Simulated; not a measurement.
# Mg6Se2, r2SCAN with spin-orbit coupling: a self-consistent calculation at fixed positions

Program: an electronic-structure code (development build), plane waves with its own PAW datasets. The cell is a known structure type with other elements put in, at an estimated volume. It was generated, and needn't be a real material.

## Input

Lengths are in Å, energies in eV and positions fractional. Keys for the starting density, mixing and convergence are left out.

```yaml
crystal:
  lattice:
    - [4.856606, 0.0, 0.0]
    - [-2.428303, 4.205946, 0.0]
    - [0.0, 0.0, 8.854932]
  atoms:
    - { symbol: Mg, position: [0.3333, 0.6667, 0.583] }
    - { symbol: Mg, position: [0.6666, 0.3333, 0.083] }
    - { symbol: Mg, position: [0.3333, 0.6667, 0.917] }
    - { symbol: Mg, position: [0.6667, 0.3334, 0.417] }
    - { symbol: Se, position: [0.0, 0.0, 0.25] }
    - { symbol: Se, position: [0.0, 0.0, 0.75] }
    - { symbol: Mg, position: [0.3333, 0.6667, 0.25] }
    - { symbol: Mg, position: [0.6666, 0.3333, 0.75] }
kpoints:
  mp_grid: { grid: [4, 4, 2], shift: [0.0, 0.0, 0.5] }
magnetization:
  noncollinear: true
  spin_orbit: true
scf:
  occupations: { method: fermi_dirac, width: 0.0387 }
hamiltonian:
  pseudopotentials: { kind: paw_fr }
  xc: r2scan
basis:
  ecutwfc: 500
```

## Result

- Free energy: -22509.1017 eV per cell, -2813.6377 eV per atom (its zero depends on the PAW datasets)
- Energy extrapolated to zero smearing: -22509.0946 eV per cell
- Valence electrons: 92
- k-points at the start of the run: 16
- Spin: spinor wavefunctions, with every site's spin moment under 0.01 μB

Electrons near each atom are the smooth valence density's integral over a sphere (radii in Å: Mg 1.40, Se 1.40). The spheres may overlap, only waves up to 11 Å⁻¹ are summed, and the values aren't ionic charges.

| Atom | Electrons |
|---|---|
| Mg 1 | 8.87 |
| Mg 2 | 8.87 |
| Mg 3 | 8.87 |
| Mg 4 | 8.87 |
| Se 5 | 15.00 |
| Se 6 | 15.00 |
| Mg 7 | 8.93 |
| Mg 8 | 8.93 |

Long-wave Fourier components of the smooth valence density, as its integral over the cell times exp(-iG·r), in electrons:

| h k l | d, Å | Re | Im |
|---|---|---|---|
| 0 0 2 | 4.428 | -26.0 | 0.00 |
| 0 1 0 | 4.206 | 1.84 | 0.00 |
| 1 0 0 | 4.206 | 1.83 | -0.01 |
| 1 -1 0 | 4.206 | 1.83 | -0.01 |
| 0 1 1 | 3.799 | 0.15 | 0.00 |
| 0 1 -1 | 3.799 | -0.15 | 0.00 |
| 1 0 1 | 3.799 | -0.15 | 0.00 |
| 1 0 -1 | 3.799 | 0.14 | 0.00 |
| 1 -1 1 | 3.799 | 0.15 | 0.00 |
| 1 -1 -1 | 3.799 | -0.15 | 0.00 |
| 0 1 2 | 3.049 | -22.1 | 0.00 |
| 0 1 -2 | 3.049 | -22.1 | 0.00 |
| 1 0 2 | 3.049 | -22.1 | 0.00 |
| 1 0 -2 | 3.049 | -22.1 | 0.00 |

This state isn't known to be the ground state.
